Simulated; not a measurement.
# Cl2F8Cu4S2, PBE: a self-consistent calculation at fixed positions

Program: an electronic-structure code (development build), plane waves with its own PAW datasets. The cell is a known structure type with other elements put in, then strained and with its atoms displaced. It was generated, and needn't be a real material.

## Input

Lengths are in Å, energies in eV and positions fractional. Keys for the starting density, mixing and convergence are left out.

```yaml
crystal:
  lattice:
    - [7.197055, -0.082721, 0.037816]
    - [-0.079257, 6.968672, 0.12672]
    - [-0.073724, 0.095935, 5.064498]
  atoms:
    - { symbol: Cl, position: [0.256191, 0.231034, 0.831986] }
    - { symbol: Cl, position: [0.779838, 0.748721, 0.192321] }
    - { symbol: F, position: [0.179974, 0.526309, 0.278869] }
    - { symbol: F, position: [0.820034, 0.072625, 0.69548] }
    - { symbol: F, position: [0.81478, 0.469146, 0.710129] }
    - { symbol: F, position: [0.190352, 0.935137, 0.300387] }
    - { symbol: Cu, position: [0.009019, 0.973512, 0.988055] }
    - { symbol: Cu, position: [0.992728, 0.492299, 0.994973] }
    - { symbol: F, position: [0.416746, 0.725577, 0.654519] }
    - { symbol: F, position: [0.548851, 0.260101, 0.31062] }
    - { symbol: F, position: [0.081922, 0.738795, 0.731322] }
    - { symbol: F, position: [0.923787, 0.244377, 0.24938] }
    - { symbol: Cu, position: [0.273895, 0.253665, 0.394149] }
    - { symbol: Cu, position: [0.751653, 0.724912, 0.624432] }
    - { symbol: S, position: [0.216714, 0.73922, 0.491343] }
    - { symbol: S, position: [0.753028, 0.239998, 0.497504] }
kpoints:
  mp_grid: { grid: [3, 3, 4], shift: [0.5, 0.0, 0.5] }
magnetization:
  spin_polarized: false
scf:
  occupations: { method: fermi_dirac }
  lower_state_search: "off"
hamiltonian:
  pseudopotentials: { kind: paw }
  xc: pbe
basis:
  ecutwfc: 420
```

## Result

- Free energy: -36914.7726 eV per cell, -2307.1733 eV per atom (its zero depends on the PAW datasets)
- Energy extrapolated to zero smearing: -36914.6454 eV per cell
- Valence electrons: 158
- k-points at the start of the run: 18
- Spin: not polarised

Electrons near each atom are the smooth valence density's integral over a sphere (radii in Å: Cl 1.28, F 0.96, Cu 1.40, S 1.32). The spheres may overlap, only waves up to 11 Å⁻¹ are summed, and the values aren't ionic charges.

| Atom | Electrons |
|---|---|
| Cl 1 | 6.23 |
| Cl 2 | 6.28 |
| F 3 | 6.74 |
| F 4 | 6.83 |
| F 5 | 6.75 |
| F 6 | 6.79 |
| Cu 7 | 18.36 |
| Cu 8 | 18.59 |
| F 9 | 6.74 |
| F 10 | 6.73 |
| F 11 | 6.85 |
| F 12 | 6.71 |
| Cu 13 | 18.44 |
| Cu 14 | 18.59 |
| S 15 | 7.24 |
| S 16 | 6.53 |

Long-wave Fourier components of the smooth valence density, as its integral over the cell times exp(-iG·r), in electrons:

| h k l | d, Å | Re | Im |
|---|---|---|---|
| 1 0 0 | 7.196 | 45.6 | -1.51 |
| 0 1 0 | 6.964 | -5.57 | 1.16 |
| 0 0 1 | 5.062 | -8.65 | 1.67 |
| 1 -1 0 | 5.061 | 18.2 | -10.7 |
| 1 1 0 | 4.949 | -18.0 | 3.09 |
| 0 1 1 | 4.169 | -26.4 | -0.33 |
| 1 0 -1 | 4.157 | 59.7 | -2.26 |
| 1 0 1 | 4.123 | 11.4 | 4.25 |
| 0 1 -1 | 4.024 | 30.1 | 2.56 |
| 1 -1 -1 | 3.640 | -9.60 | -1.67 |
| 2 0 0 | 3.598 | -15.4 | 7.16 |
| 1 1 1 | 3.575 | 14.9 | -0.11 |
| 1 -1 1 | 3.521 | -10.8 | 0.40 |
| 1 1 -1 | 3.503 | 1.57 | -1.34 |

This state isn't known to be the ground state.
